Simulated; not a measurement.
# CaPd3B, LDA: a self-consistent calculation at fixed positions

Program: an electronic-structure code (development build), plane waves with its own PAW datasets. The cell is a known structure type with other elements put in, at an estimated volume. It was generated, and needn't be a real material.

## Input

Lengths are in Å, energies in eV and positions fractional. Keys for the starting density, mixing and convergence are left out.

```yaml
crystal:
  lattice:
    - [4.200564, 0.0, 0.0]
    - [0.0, 4.200564, 0.0]
    - [0.0, 0.0, 4.200564]
  atoms:
    - { symbol: Ca, position: [0.0, 0.0, 0.0] }
    - { symbol: Pd, position: [0.0, 0.5, 0.5] }
    - { symbol: Pd, position: [0.5, 0.0, 0.5] }
    - { symbol: Pd, position: [0.5, 0.5, 0.0] }
    - { symbol: B, position: [0.5, 0.5, 0.5] }
kpoints:
  mp_grid: { grid: [4, 4, 4], shift: [0.5, 0.5, 0.5] }
magnetization:
  spin_polarized: false
scf:
  occupations: { method: gaussian, width: 0.0518 }
  lower_state_search: "off"
hamiltonian:
  pseudopotentials: { kind: paw }
  xc: lda
basis:
  ecutwfc: 420
```

## Result

- Free energy: -22459.0991 eV per cell, -4491.8198 eV per atom (its zero depends on the PAW datasets)
- Energy extrapolated to zero smearing: -22459.0941 eV per cell
- Valence electrons: 67
- k-points at the start of the run: 4
- Spin: not polarised

Electrons near each atom are the smooth valence density's integral over a sphere (radii in Å: Ca 1.40, Pd 1.40, B 1.15). The spheres may overlap, only waves up to 11 Å⁻¹ are summed, and the values aren't ionic charges.

| Atom | Electrons |
|---|---|
| Ca 1 | 8.64 |
| Pd 2 | 17.53 |
| Pd 3 | 17.53 |
| Pd 4 | 17.53 |
| B 5 | 3.29 |

Long-wave Fourier components of the smooth valence density, as its integral over the cell times exp(-iG·r), in electrons:

| h k l | d, Å | Re | Im |
|---|---|---|---|
| 0 0 1 | 4.201 | -9.10 | 0.00 |
| 0 1 0 | 4.201 | -9.10 | 0.00 |
| 1 0 0 | 4.201 | -9.10 | 0.00 |
| 0 1 1 | 2.970 | -4.68 | 0.00 |
| 0 1 -1 | 2.970 | -4.68 | 0.00 |
| 1 0 1 | 2.970 | -4.68 | 0.00 |
| 1 0 -1 | 2.970 | -4.68 | 0.00 |
| 1 1 0 | 2.970 | -4.68 | 0.00 |
| 1 -1 0 | 2.970 | -4.68 | 0.00 |
| 1 1 1 | 2.425 | 32.1 | 0.00 |
| 1 1 -1 | 2.425 | 32.1 | 0.00 |
| 1 -1 1 | 2.425 | 32.1 | 0.00 |
| 1 -1 -1 | 2.425 | 32.1 | 0.00 |
| 0 0 2 | 2.100 | 28.1 | 0.00 |

This state isn't known to be the ground state.
